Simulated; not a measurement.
# HoRh2Ge2, PBE: a self-consistent calculation at fixed positions

Program: an electronic-structure code (development build), plane waves with its own PAW datasets. The cell is a known structure type with other elements put in, then strained and with its atoms displaced. It was generated, and needn't be a real material.

## Input

Lengths are in Å, energies in eV and positions fractional. Keys for the starting density, mixing and convergence are left out.

```yaml
crystal:
  lattice:
    - [0.016558, 4.095338, 0.004421]
    - [4.071931, 0.016558, -0.081122]
    - [2.145362, 2.050437, -5.168883]
  atoms:
    - { symbol: Ho, position: [0.929413, 0.013355, 0.011086], spin: 4.0 }
    - { symbol: Rh, position: [0.713952, 0.220994, 0.529452], spin: 1.0 }
    - { symbol: Rh, position: [0.301295, 0.73753, 0.516225], spin: 1.0 }
    - { symbol: Ge, position: [0.418955, 0.42452, 0.238513], spin: 0.0 }
    - { symbol: Ge, position: [0.675058, 0.555593, 0.757662], spin: 0.0 }
kpoints:
  mp_grid: { grid: [5, 5, 4], shift: [0.5, 0.0, 0.5] }
magnetization:
  spin_polarized: true
scf:
  occupations: { method: fermi_dirac }
hamiltonian:
  pseudopotentials: { kind: paw }
  xc: pbe
basis:
  ecutwfc: 420
```

## Result

- Free energy: -32717.6518 eV per cell, -6543.5304 eV per atom (its zero depends on the PAW datasets)
- Energy extrapolated to zero smearing: -32717.5740 eV per cell
- Valence electrons: 83
- k-points at the start of the run: 50
- Spin: collinear
- Total spin moment of the cell: about 3.6 μB

Electrons near each atom are the smooth valence density's integral over a sphere (radii in Å: Ho 1.40, Rh 1.40, Ge 1.40). The spheres may overlap, only waves up to 11 Å⁻¹ are summed, and the values aren't ionic charges. The spin moments are the program's own, from other spheres that don't overlap.

| Atom | Electrons | Spin moment, μB |
|---|---|---|
| Ho 1 | 18.98 | 3.56 |
| Rh 2 | 16.60 | 0.00 |
| Rh 3 | 16.55 | 0.01 |
| Ge 4 | 13.42 | 0.00 |
| Ge 5 | 13.74 | 0.00 |

Long-wave Fourier components of the smooth valence density, as its integral over the cell times exp(-iG·r), in electrons:

| h k l | d, Å | Re | Im |
|---|---|---|---|
| 0 0 1 | 5.128 | -9.49 | 2.92 |
| 0 1 1 | 3.835 | 5.29 | -3.14 |
| 1 0 0 | 3.806 | -7.30 | 11.5 |
| 1 0 1 | 3.800 | 4.29 | 9.25 |
| 0 1 0 | 3.732 | -3.14 | -2.39 |
| 1 1 1 | 2.898 | 10.4 | 1.02 |
| 1 -1 0 | 2.875 | 7.75 | 4.06 |
| 0 1 2 | 2.670 | 26.9 | -1.32 |
| 1 0 -1 | 2.627 | 28.0 | 2.94 |
| 1 0 2 | 2.621 | 18.5 | 2.00 |
| 0 1 -1 | 2.568 | 16.3 | -0.33 |
| 0 0 2 | 2.564 | 11.9 | -7.26 |
| 1 1 2 | 2.552 | 25.1 | -0.14 |
| 1 -1 -1 | 2.540 | 22.1 | 8.15 |

This state isn't known to be the ground state. An open f shell has many self-consistent states, and a run often ends in a higher one.
